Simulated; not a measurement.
# K2GaCl6, BLYP: a self-consistent calculation at fixed positions

Program: an electronic-structure code (development build), plane waves with its own PAW datasets. The cell is a known structure type with other elements put in, at an estimated volume, with no exact symmetry. It was generated, and needn't be a real material.

## Input

Lengths are in Å, energies in eV and positions fractional. Keys for the starting density, mixing and convergence are left out.

```yaml
crystal:
  lattice:
    - [0.03439002, 5.06597608, 5.1072138]
    - [4.75974658, 0.00404245, 5.13756138]
    - [4.78287005, 5.11944812, -0.01908202]
  atoms:
    - { symbol: K, position: [0.271439, 0.234532, 0.253888] }
    - { symbol: K, position: [0.731881, 0.759986, 0.73364] }
    - { symbol: Ga, position: [0.993047, 0.987183, 0.999011] }
    - { symbol: Cl, position: [0.73685, 0.25105, 0.243098] }
    - { symbol: Cl, position: [0.246936, 0.743485, 0.238242] }
    - { symbol: Cl, position: [0.280821, 0.733629, 0.764815] }
    - { symbol: Cl, position: [0.78852, 0.219953, 0.76925] }
    - { symbol: Cl, position: [0.222541, 0.251196, 0.779463] }
    - { symbol: Cl, position: [0.742934, 0.757893, 0.249978] }
kpoints:
  mp_grid: { grid: [3, 3, 3], shift: [0.5, 0.5, 0.0] }
magnetization:
  spin_polarized: false
scf:
  occupations: { method: fermi_dirac }
  lower_state_search: "off"
hamiltonian:
  pseudopotentials: { kind: paw }
  xc: blyp
basis:
  ecutwfc: 420
```

## Result

- Free energy: -13399.0578 eV per cell, -1488.7842 eV per atom (its zero depends on the PAW datasets)
- Energy extrapolated to zero smearing: -13398.9321 eV per cell
- Valence electrons: 73
- k-points at the start of the run: 14
- Spin: not polarised

Electrons near each atom are the smooth valence density's integral over a sphere (radii in Å: K 1.40, Ga 1.40, Cl 1.28). The spheres may overlap, only waves up to 11 Å⁻¹ are summed, and the values aren't ionic charges.

| Atom | Electrons |
|---|---|
| K 1 | 7.78 |
| K 2 | 7.78 |
| Ga 3 | 12.06 |
| Cl 4 | 6.14 |
| Cl 5 | 6.13 |
| Cl 6 | 6.17 |
| Cl 7 | 6.23 |
| Cl 8 | 6.14 |
| Cl 9 | 6.17 |

Long-wave Fourier components of the smooth valence density, as its integral over the cell times exp(-iG·r), in electrons:

| h k l | d, Å | Re | Im |
|---|---|---|---|
| 0 0 1 | 5.790 | 13.4 | -0.12 |
| 1 1 1 | 5.764 | 16.3 | 1.44 |
| 0 1 0 | 5.753 | 12.9 | 1.00 |
| 1 0 0 | 5.709 | 10.1 | 0.50 |
| 1 1 0 | 5.132 | 8.09 | 0.35 |
| 1 0 1 | 5.090 | 8.54 | 0.92 |
| 0 1 1 | 4.754 | 7.85 | -0.40 |
| 0 1 -1 | 3.632 | 12.6 | -0.66 |
| 2 1 1 | 3.596 | 12.1 | 1.65 |
| 1 1 2 | 3.495 | 12.6 | 2.24 |
| 1 2 1 | 3.492 | 12.2 | 3.78 |
| 1 0 -1 | 3.483 | 12.7 | -2.35 |
| 1 -1 0 | 3.454 | 12.7 | 3.19 |
| 1 1 -1 | 3.079 | 8.12 | 0.79 |

This state isn't known to be the ground state.
